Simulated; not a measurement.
# H9, PBE: a self-consistent calculation at fixed positions

Program: an electronic-structure code (development build), plane waves with its own PAW datasets. The cell is a crystal's, with a point defect. It was generated, and needn't be a real material.

## Input

Lengths are in Å, energies in eV and positions fractional. Keys for the starting density, mixing and convergence are left out.

```yaml
crystal:
  lattice:
    - [-1.314957, 1.353348, 3.347687]
    - [2.731177, -2.641023, 2.246172]
    - [1.39684, 4.025622, 1.162889]
  atoms:
    - { symbol: H, position: [0.996782, 0.998033, 0.004919] }
    - { symbol: H, position: [0.50861, 0.003037, 0.496856] }
    - { symbol: H, position: [0.997492, 0.501175, 0.002482] }
    - { symbol: H, position: [0.489609, 0.497862, 0.496976] }
    - { symbol: H, position: [0.497168, 0.246291, 0.006315] }
    - { symbol: H, position: [0.007329, 0.252042, 0.500594] }
    - { symbol: H, position: [0.495592, 0.744777, 0.999687] }
    - { symbol: H, position: [0.005136, 0.748417, 0.496209] }
    - { symbol: H, position: [0.684809, 0.717804, 0.26208] }
kpoints:
  mp_grid: { grid: [5, 4, 5], shift: [0.0, 0.0, 0.0] }
magnetization:
  spin_polarized: false
scf:
  occupations: { method: fermi_dirac }
  lower_state_search: "off"
hamiltonian:
  pseudopotentials: { kind: paw }
  xc: pbe
basis:
  ecutwfc: 420
```

## Result

- Free energy: -128.0661 eV per cell, -14.2296 eV per atom (its zero depends on the PAW datasets)
- Energy extrapolated to zero smearing: -128.0321 eV per cell
- Valence electrons: 9
- k-points at the start of the run: 51
- Spin: not polarised

Electrons near each atom are the smooth valence density's integral over a sphere (radii in Å: H 0.66). The spheres may overlap, only waves up to 11 Å⁻¹ are summed, and the values aren't ionic charges.

| Atom | Electrons |
|---|---|
| H 1 | 0.40 |
| H 2 | 0.45 |
| H 3 | 0.44 |
| H 4 | 0.42 |
| H 5 | 0.40 |
| H 6 | 0.40 |
| H 7 | 0.42 |
| H 8 | 0.41 |
| H 9 | 0.50 |

Long-wave Fourier components of the smooth valence density, as its integral over the cell times exp(-iG·r), in electrons:

| h k l | d, Å | Re | Im |
|---|---|---|---|
| 0 1 0 | 4.272 | -0.17 | 0.73 |
| 0 0 1 | 3.835 | -0.05 | -0.81 |
| 1 0 1 | 3.454 | 0.62 | 0.27 |
| 1 0 0 | 3.416 | -0.26 | 0.52 |
| 0 1 -1 | 3.294 | -0.59 | -0.13 |
| 1 1 0 | 2.860 | -0.50 | -0.24 |
| 1 -1 1 | 2.815 | 0.04 | -0.61 |
| 1 1 1 | 2.573 | -0.19 | 0.36 |
| 0 1 1 | 2.553 | 0.44 | 0.09 |
| 1 -1 0 | 2.510 | 0.42 | 0.14 |
| 1 0 2 | 2.142 | 0.07 | -0.45 |
| 0 2 0 | 2.136 | -0.28 | -0.19 |
| 1 0 -1 | 2.115 | -0.27 | -0.15 |
| 0 2 -1 | 2.104 | 0.16 | -0.36 |

This state isn't known to be the ground state.
